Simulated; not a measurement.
# Fe4Si2O8, r2SCAN: a self-consistent calculation at fixed positions

Program: an electronic-structure code (development build), plane waves with its own PAW datasets. The cell is a slab in vacuum. It was generated, and needn't be a real material.

## Input

Lengths are in Å, energies in eV and positions fractional. Keys for the starting density, mixing and convergence are left out.

```yaml
crystal:
  lattice:
    - [5.875188, 0.0, 0.0]
    - [2.991665, -5.128332, 0.0]
    - [0.0, 0.0, 20.74784493]
  atoms:
    - { symbol: Fe, position: [0.679052, 0.667257, 0.4096811], spin: 4.0 }
    - { symbol: Fe, position: [0.861823, 0.836493, 0.53607299], spin: 4.0 }
    - { symbol: Fe, position: [0.159434, 0.686713, 0.41734628], spin: 4.0 }
    - { symbol: Fe, position: [0.690059, 0.153025, 0.41879725], spin: 4.0 }
    - { symbol: Si, position: [0.189137, 0.139527, 0.51485984] }
    - { symbol: Si, position: [0.48637, 0.484824, 0.56937318] }
    - { symbol: O, position: [0.637036, 0.627871, 0.58926243] }
    - { symbol: O, position: [0.194844, 0.135702, 0.58983967] }
    - { symbol: O, position: [0.187193, 0.641233, 0.5903189] }
    - { symbol: O, position: [0.049589, 0.423898, 0.47832464] }
    - { symbol: O, position: [0.49951, 0.499524, 0.48791587] }
    - { symbol: O, position: [0.998327, 0.003893, 0.47945337] }
    - { symbol: O, position: [0.652563, 0.184887, 0.58952074] }
    - { symbol: O, position: [0.461611, 0.996176, 0.4759094] }
kpoints:
  mp_grid: { grid: [4, 4, 1], shift: [0.0, 0.5, 0.0] }
magnetization:
  spin_polarized: true
scf:
  occupations: { method: gaussian, width: 0.0109 }
hamiltonian:
  pseudopotentials: { kind: paw }
  xc: r2scan
efield:
  axis: 3
  dipole_correction: true
basis:
  ecutwfc: 500
```

## Result

- Free energy: -23763.6514 eV per cell, -1697.4037 eV per atom (its zero depends on the PAW datasets)
- Energy extrapolated to zero smearing: -23763.6510 eV per cell
- Valence electrons: 120
- k-points at the start of the run: 8
- Spin: collinear
- Total spin moment of the cell: about 18.0 μB

Electrons near each atom are the smooth valence density's integral over a sphere (radii in Å: Fe 1.40, Si 1.40, O 0.95). The spheres may overlap, only waves up to 11 Å⁻¹ are summed, and the values aren't ionic charges. The spin moments are the program's own, from other spheres that don't overlap.

| Atom | Electrons | Spin moment, μB |
|---|---|---|
| Fe 1 | 14.81 | 3.43 |
| Fe 2 | 15.11 | 3.77 |
| Fe 3 | 14.98 | 3.34 |
| Fe 4 | 15.03 | 3.30 |
| Si 5 | 6.88 | 0.00 |
| Si 6 | 7.61 | 0.00 |
| O 7 | 5.66 | 0.50 |
| O 8 | 5.65 | 0.38 |
| O 9 | 5.78 | 0.31 |
| O 10 | 5.76 | 0.17 |
| O 11 | 5.74 | 0.18 |
| O 12 | 5.81 | 0.23 |
| O 13 | 5.72 | 0.38 |
| O 14 | 5.83 | 0.15 |

Long-wave Fourier components of the smooth valence density, as the integral over the cell of the density times exp(-iG·r), in electrons:

| h k l | d, Å | Re | Im |
|---|---|---|---|
| 0 0 1 | 20.748 | -108 | -8.54 |
| 0 0 2 | 10.374 | 74.6 | 14.6 |
| 0 0 3 | 6.916 | -32.2 | -16.7 |
| 0 0 4 | 5.187 | -6.39 | 14.7 |
| 0 1 0 | 5.128 | 1.07 | 19.6 |
| 1 1 0 | 5.121 | 6.96 | 19.8 |
| 1 0 0 | 5.075 | 1.02 | 17.2 |
| 0 1 1 | 4.979 | 3.06 | -15.3 |
| 0 1 -1 | 4.979 | -7.09 | -19.3 |
| 1 1 1 | 4.972 | -3.39 | -20.2 |
| 1 1 -1 | 4.972 | -8.07 | -16.3 |
| 1 0 1 | 4.929 | 3.68 | -13.7 |
| 1 0 -1 | 4.929 | -7.61 | -16.6 |
| 0 1 2 | 4.597 | -3.24 | 7.62 |

This state isn't known to be the ground state.
